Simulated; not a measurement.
# Sn2Nb2Rh2, PBE: a self-consistent calculation at fixed positions

Program: an electronic-structure code (development build), plane waves with its own PAW datasets. The cell is strained, with displaced atoms. It was generated, and needn't be a real material.

## Input

Lengths are in Å, energies in eV and positions fractional. Keys for the starting density, mixing and convergence are left out.

```yaml
crystal:
  lattice:
    - [-3.048666, 6.19186, 3.31573]
    - [3.063096, 0.106566, 3.117028]
    - [3.083365, 3.070131, 0.086297]
  atoms:
    - { symbol: Sn, position: [0.131241, 0.406177, 0.252947] }
    - { symbol: Sn, position: [0.653478, 0.895483, 0.199545] }
    - { symbol: Nb, position: [0.052889, 0.066925, 0.922097], spin: 1, spin_axis: [-0.63001, -0.62135, -0.46584] }
    - { symbol: Nb, position: [0.489397, 0.448331, 0.026355], spin: 1, spin_axis: [0.41742, 0.3821, -0.82448] }
    - { symbol: Rh, position: [0.246568, 0.789353, 0.491709], spin: 1, spin_axis: [0.28715, -0.73448, -0.61488] }
    - { symbol: Rh, position: [0.730416, 0.190163, 0.472481], spin: 1, spin_axis: [0.71171, -0.53474, -0.45554] }
kpoints:
  mp_grid: { grid: [3, 5, 5], shift: [0.5, 0.5, 0.5] }
magnetization:
  noncollinear: true
  spin_orbit: false
scf:
  occupations: { method: fermi_dirac, width: 0.0393 }
hamiltonian:
  pseudopotentials: { kind: paw }
  xc: pbe
basis:
  ecutwfc: 420
```

## Result

- Free energy: -33954.7168 eV per cell, -5659.1195 eV per atom (its zero depends on the PAW datasets)
- Energy extrapolated to zero smearing: -33954.7006 eV per cell
- Valence electrons: 88
- k-points at the start of the run: 75
- Spin: spinor wavefunctions, with every site's spin moment under 0.01 μB

Electrons near each atom are the smooth valence density's integral over a sphere (radii in Å: Sn 1.40, Nb 1.40, Rh 1.40). The spheres may overlap, only waves up to 11 Å⁻¹ are summed, and the values aren't ionic charges.

| Atom | Electrons |
|---|---|
| Sn 1 | 13.05 |
| Sn 2 | 12.83 |
| Nb 3 | 11.50 |
| Nb 4 | 11.31 |
| Rh 5 | 16.40 |
| Rh 6 | 16.38 |

Long-wave Fourier components of the smooth valence density, as the integral over the cell of the density times exp(-iG·r), in electrons:

| h k l | d, Å | Re | Im |
|---|---|---|---|
| 1 0 0 | 7.247 | -0.81 | -3.50 |
| 0 1 1 | 3.730 | -6.16 | 0.37 |
| 0 1 0 | 3.680 | 7.01 | -5.01 |
| 1 0 1 | 3.642 | 1.26 | 3.87 |
| 1 1 1 | 3.635 | -3.69 | 12.7 |
| 2 0 0 | 3.624 | -13.9 | -25.8 |
| 0 0 1 | 3.503 | -6.52 | -18.2 |
| 1 -1 0 | 3.472 | -8.80 | 16.6 |
| 1 1 0 | 3.119 | 15.8 | 5.27 |
| 1 -1 -1 | 3.070 | 17.8 | -4.03 |
| 2 0 1 | 3.052 | 17.7 | 5.20 |
| 2 1 1 | 2.917 | 8.82 | -3.36 |
| 1 0 -1 | 2.821 | -3.93 | -2.96 |
| 2 -1 0 | 2.772 | -5.83 | 1.27 |

This state isn't known to be the ground state.
